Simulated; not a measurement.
# CoCr, PBE: a self-consistent calculation at fixed positions

Program: an electronic-structure code (development build), plane waves with its own PAW datasets. The cell is a known structure type with other elements put in, at an estimated volume. It was generated, and needn't be a real material.

## Input

Lengths are in Å, energies in eV and positions fractional. Keys for the starting density, mixing and convergence are left out.

```yaml
crystal:
  lattice:
    - [2.92324873, 0.0, 0.0]
    - [0.0, 2.92324873, 0.0]
    - [0.0, 0.0, 2.92324873]
  atoms:
    - { symbol: Co, position: [0.0, 0.0, 0.0], spin: 2.31, spin_axis: [0.0, 0.0, 1.0] }
    - { symbol: Cr, position: [0.5, 0.5, 0.5], spin: 2.31, spin_axis: [0.86603, 0.0, 0.5] }
kpoints:
  mp_grid: { grid: [6, 6, 6], shift: [0.5, 0.5, 0.5] }
magnetization:
  noncollinear: true
  spin_orbit: false
scf:
  occupations: { method: fermi_dirac }
hamiltonian:
  pseudopotentials: { kind: paw }
  xc: pbe
basis:
  ecutwfc: 420
```

## Result

The moments were held by a constraint that the input above leaves out: spin_locking {"lock_directions": true}.

- Free energy: -8503.4671 eV per cell, -4251.7336 eV per atom (its zero depends on the PAW datasets)
- Energy extrapolated to zero smearing: -8503.4320 eV per cell
- Valence electrons: 31
- k-points at the start of the run: 10
- Spin: spinor wavefunctions
- Total spin moment of the cell: about (1.7, 0.0, 2.2) μB

Electrons near each atom are the smooth valence density's integral over a sphere (radii in Å: Co 1.39, Cr 1.40). The spheres may overlap, only waves up to 11 Å⁻¹ are summed, and the values aren't ionic charges. The spin moments are the program's own, under a smooth weight round each atom that overlaps its neighbours', so an atom can show some of a neighbour's spin and they needn't add up to the total.

| Atom | Electrons | Spin moment (x, y, z), μB |
|---|---|---|
| Co 1 | 16.91 | 0.07, 0.00, 1.27 |
| Cr 2 | 13.65 | 1.51, 0.00, 0.89 |

Long-wave Fourier components of the smooth valence density, as the integral over the cell of the density times exp(-iG·r), in electrons:

| h k l | d, Å | Re | Im |
|---|---|---|---|
| 0 0 1 | 2.923 | 3.22 | 0.00 |
| 0 1 0 | 2.923 | 3.22 | 0.00 |
| 1 0 0 | 2.923 | 3.22 | 0.00 |
| 0 1 1 | 2.067 | 16.6 | 0.00 |
| 0 1 -1 | 2.067 | 16.6 | 0.00 |
| 1 0 1 | 2.067 | 16.6 | 0.00 |
| 1 0 -1 | 2.067 | 16.6 | 0.00 |
| 1 1 0 | 2.067 | 16.6 | 0.00 |
| 1 -1 0 | 2.067 | 16.6 | 0.00 |
| 1 1 1 | 1.688 | 2.73 | 0.00 |
| 1 1 -1 | 1.688 | 2.73 | 0.00 |
| 1 -1 1 | 1.688 | 2.73 | 0.00 |
| 1 -1 -1 | 1.688 | 2.73 | 0.00 |
| 0 0 2 | 1.462 | 11.1 | 0.00 |
